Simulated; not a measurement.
# Na4Ag2Sb2, PBEsol: a self-consistent calculation at fixed positions

Program: an electronic-structure code (development build), plane waves with its own PAW datasets. The cell is disordered. It was generated, and needn't be a real material.

## Input

Lengths are in Å, energies in eV and positions fractional. Keys for the starting density, mixing and convergence are left out.

```yaml
crystal:
  lattice:
    - [6.417695, -0.200078, 1.041898]
    - [-0.246704, 5.66614, -0.567082]
    - [0.416629, -0.28737, 6.609082]
  atoms:
    - { symbol: Na, position: [0.672995, 0.115588, 0.711958] }
    - { symbol: Na, position: [0.18748, 0.210714, 0.694259] }
    - { symbol: Na, position: [0.604196, 0.560003, 0.473792] }
    - { symbol: Na, position: [0.910823, 0.68372, 0.825008] }
    - { symbol: Ag, position: [0.073215, 0.797777, 0.359543] }
    - { symbol: Ag, position: [0.361875, 0.725307, 0.933462] }
    - { symbol: Sb, position: [0.704231, 0.999214, 0.231045] }
    - { symbol: Sb, position: [0.280442, 0.334065, 0.208172] }
kpoints:
  mp_grid: { grid: [3, 3, 3], shift: [0.0, 0.5, 0.0] }
magnetization:
  spin_polarized: false
scf:
  occupations: { method: cold, width: 0.2772 }
  lower_state_search: "off"
hamiltonian:
  pseudopotentials: { kind: paw }
  xc: pbesol
basis:
  ecutwfc: 420
```

## Result

- Free energy: -33763.0805 eV per cell, -4220.3851 eV per atom (its zero depends on the PAW datasets)
- Energy extrapolated to zero smearing: -33763.0653 eV per cell
- Valence electrons: 104
- k-points at the start of the run: 14
- Spin: not polarised

Electrons near each atom are the smooth valence density's integral over a sphere (radii in Å: Na 1.40, Ag 1.40, Sb 1.40). The spheres may overlap, only waves up to 11 Å⁻¹ are summed, and the values aren't ionic charges.

| Atom | Electrons |
|---|---|
| Na 1 | 8.25 |
| Na 2 | 8.22 |
| Na 3 | 8.29 |
| Na 4 | 8.25 |
| Ag 5 | 17.90 |
| Ag 6 | 17.91 |
| Sb 7 | 12.95 |
| Sb 8 | 12.91 |

Long-wave Fourier components of the smooth valence density, as the integral over the cell of the density times exp(-iG·r), in electrons:

| h k l | d, Å | Re | Im |
|---|---|---|---|
| 0 0 1 | 6.408 | 0.67 | -10.6 |
| 1 0 0 | 6.330 | -2.18 | -12.1 |
| 0 1 0 | 5.630 | 5.95 | 19.0 |
| 1 0 1 | 5.077 | -14.2 | -14.2 |
| 0 1 -1 | 4.529 | -3.32 | 10.9 |
| 1 -1 0 | 4.335 | 3.72 | 5.43 |
| 1 1 0 | 4.089 | 5.36 | 21.4 |
| 1 0 -1 | 4.088 | -6.97 | -6.11 |
| 1 -1 1 | 4.086 | -12.0 | 10.6 |
| 0 1 1 | 3.982 | 0.18 | 1.62 |
| 1 1 1 | 3.518 | 17.2 | -4.62 |
| 1 1 -1 | 3.380 | -20.9 | -0.57 |
| 1 -1 -1 | 3.241 | -11.5 | 25.1 |
| 0 0 2 | 3.204 | -19.3 | 16.2 |

This state isn't known to be the ground state.
